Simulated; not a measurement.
# Ni2SrSb2, PBE0: a self-consistent calculation at fixed positions

Program: an electronic-structure code (development build), plane waves with its own PAW datasets. The cell is strained, with displaced atoms. It was generated, and needn't be a real material.

## Input

Lengths are in Å, energies in eV and positions fractional. Keys for the starting density, mixing and convergence are left out.

```yaml
crystal:
  lattice:
    - [0.009532, 4.43512, -0.03207]
    - [4.368561, 0.009532, -0.01903]
    - [2.212035, 2.261067, -5.426943]
  atoms:
    - { symbol: Ni, position: [0.759712, 0.20404, 0.522864] }
    - { symbol: Ni, position: [0.243754, 0.751256, 0.508703] }
    - { symbol: Sr, position: [0.020949, 0.029839, 0.992976] }
    - { symbol: Sb, position: [0.407989, 0.398224, 0.257205] }
    - { symbol: Sb, position: [0.653073, 0.62841, 0.751965] }
kpoints:
  mp_grid: { grid: [3, 3, 2], shift: [0, 0, 0] }
magnetization:
  spin_polarized: false
scf:
  occupations: { method: cold, width: 0.0814 }
hamiltonian:
  pseudopotentials: { kind: paw }
  xc: pbe0
basis:
  ecutwfc: 420
```

## Result

The hybrid ran on the mesh above. Its free energy and density were then corrected to a 5×5×4 mesh, by adding the change that a PBE run showed between the two meshes.

- Free energy: -28200.5345 eV per cell, -5640.1069 eV per atom (its zero depends on the PAW datasets)
- Valence electrons: 76
- k-points at the start of the run: 10
- Spin: not polarised

Electrons near each atom are the smooth valence density's integral over a sphere (radii in Å: Ni 1.38, Sr 1.40, Sb 1.40). The spheres may overlap, only waves up to 11 Å⁻¹ are summed, and the values aren't ionic charges.

| Atom | Electrons |
|---|---|
| Ni 1 | 17.74 |
| Ni 2 | 17.72 |
| Sr 3 | 8.04 |
| Sb 4 | 13.28 |
| Sb 5 | 13.36 |

Long-wave Fourier components of the smooth valence density, as the integral over the cell of the density times exp(-iG·r), in electrons:

| h k l | d, Å | Re | Im |
|---|---|---|---|
| 0 0 1 | 5.401 | -25.7 | 3.60 |
| 1 0 1 | 4.123 | -11.4 | 3.08 |
| 1 0 0 | 4.082 | -7.72 | 2.16 |
| 0 1 1 | 4.062 | -11.2 | 0.57 |
| 0 1 0 | 4.038 | -5.68 | 0.84 |
| 1 1 1 | 3.119 | -5.90 | -7.66 |
| 1 -1 0 | 3.106 | -4.17 | 2.44 |
| 1 0 2 | 2.815 | 19.9 | -4.02 |
| 0 1 2 | 2.790 | 18.4 | -2.32 |
| 1 0 -1 | 2.776 | 15.5 | -2.65 |
| 0 1 -1 | 2.767 | 10.2 | -2.78 |
| 1 1 2 | 2.720 | 28.3 | -2.09 |
| 0 0 2 | 2.700 | 13.0 | -3.82 |
| 1 -1 1 | 2.697 | 28.8 | -5.94 |

This state isn't known to be the ground state. Spin polarisation was switched off, and a magnetic state may lie much lower.
